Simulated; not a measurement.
# CoW2B2, PBE +U with spin-orbit coupling: a self-consistent calculation at fixed positions

Program: an electronic-structure code (development build), plane waves with its own PAW datasets. The cell is strained, with displaced atoms. It was generated, and needn't be a real material.

## Input

Lengths are in Å, energies in eV and positions fractional. Keys for the starting density, mixing and convergence are left out.

```yaml
crystal:
  lattice:
    - [-0.017927, 0.027077, 3.204405]
    - [3.41832, -2.278518, 1.562792]
    - [3.462379, 2.319029, -1.602714]
  atoms:
    - { symbol: Co, position: [0.979791, 0.054042, 0.019916], spin: 3, spin_axis: [0.77548, 0.5194, -0.35896] }
    - { symbol: W, position: [0.584549, 0.674082, 0.691576], spin: 1, spin_axis: [0.77548, 0.5194, -0.35896] }
    - { symbol: W, position: [0.382165, 0.3296, 0.255955], spin: 1, spin_axis: [0.77548, 0.5194, -0.35896] }
    - { symbol: B, position: [0.784578, 0.661932, 0.224483] }
    - { symbol: B, position: [0.264491, 0.326861, 0.737438] }
kpoints:
  mp_grid: { grid: [7, 5, 5], shift: [0.0, 0.5, 0.5] }
magnetization:
  noncollinear: true
  spin_orbit: true
scf:
  occupations: { method: cold, width: 0.0382 }
hamiltonian:
  pseudopotentials: { kind: paw_fr }
  xc: pbe
  hubbard:
    projectors: all-electron-ortho-atomic
    sites:
      - { species: Co, l: d, u_eff: 4.51 }
      - { species: W, l: d, u_eff: 0.75 }
basis:
  ecutwfc: 420
```

## Result

- Free energy: -26249.6464 eV per cell, -5249.9293 eV per atom (its zero depends on the PAW datasets)
- Energy extrapolated to zero smearing: -26249.6463 eV per cell
- Valence electrons: 51
- k-points at the start of the run: 175
- Spin: spinor wavefunctions
- Total spin moment of the cell: about (1.1, -0.1, 0.0) μB

Electrons near each atom are the smooth valence density's integral over a sphere (radii in Å: Co 1.39, W 1.40, B 1.15). The spheres may overlap, only waves up to 11 Å⁻¹ are summed, and the values aren't ionic charges. The spin moments are the program's own, under a smooth weight round each atom that overlaps its neighbours', so an atom can show some of a neighbour's spin and they needn't add up to the total.

| Atom | Electrons | Spin moment (x, y, z), μB |
|---|---|---|
| Co 1 | 17.93 | 0.98, -0.07, 0.00 |
| W 2 | 13.11 | 0.07, -0.01, 0.01 |
| W 3 | 13.36 | 0.02, -0.01, 0.00 |
| B 4 | 3.52 | 0.02, 0.00, 0.00 |
| B 5 | 3.54 | 0.04, 0.00, 0.00 |

Eigenvalues of the Hubbard occupation matrices (spin and orbital together):

- Co 1 3d: 0.24 0.68 0.77 0.82 0.85 0.87 0.88 0.89 0.92 0.95
- W 2 5d: 0.39 0.42 0.44 0.45 0.48 0.50 0.56 0.58 0.58 0.61
- W 3 5d: 0.40 0.41 0.43 0.44 0.49 0.50 0.56 0.57 0.62 0.62

Long-wave Fourier components of the smooth valence density, as its integral over the cell times exp(-iG·r), in electrons:

| h k l | d, Å | Re | Im |
|---|---|---|---|
| 0 0 1 | 3.859 | 10.5 | -2.34 |
| 0 1 0 | 3.817 | 2.59 | -4.68 |
| 0 1 1 | 3.440 | 1.96 | -7.64 |
| 1 0 -1 | 2.917 | 20.2 | 3.25 |
| 1 1 0 | 2.892 | 7.62 | -2.50 |
| 1 0 0 | 2.655 | 1.86 | 0.39 |
| 1 1 -1 | 2.613 | 0.97 | -0.45 |
| 0 1 -1 | 2.312 | 18.7 | -3.91 |
| 1 -1 -1 | 2.104 | 11.0 | 5.24 |
| 1 1 1 | 2.099 | 17.0 | -1.09 |
| 1 0 -2 | 2.097 | 13.3 | 2.83 |
| 1 2 0 | 2.065 | 17.2 | -4.66 |
| 0 1 2 | 2.064 | 15.0 | -3.26 |
| 0 2 1 | 2.045 | 13.1 | -6.24 |

This state isn't known to be the ground state.
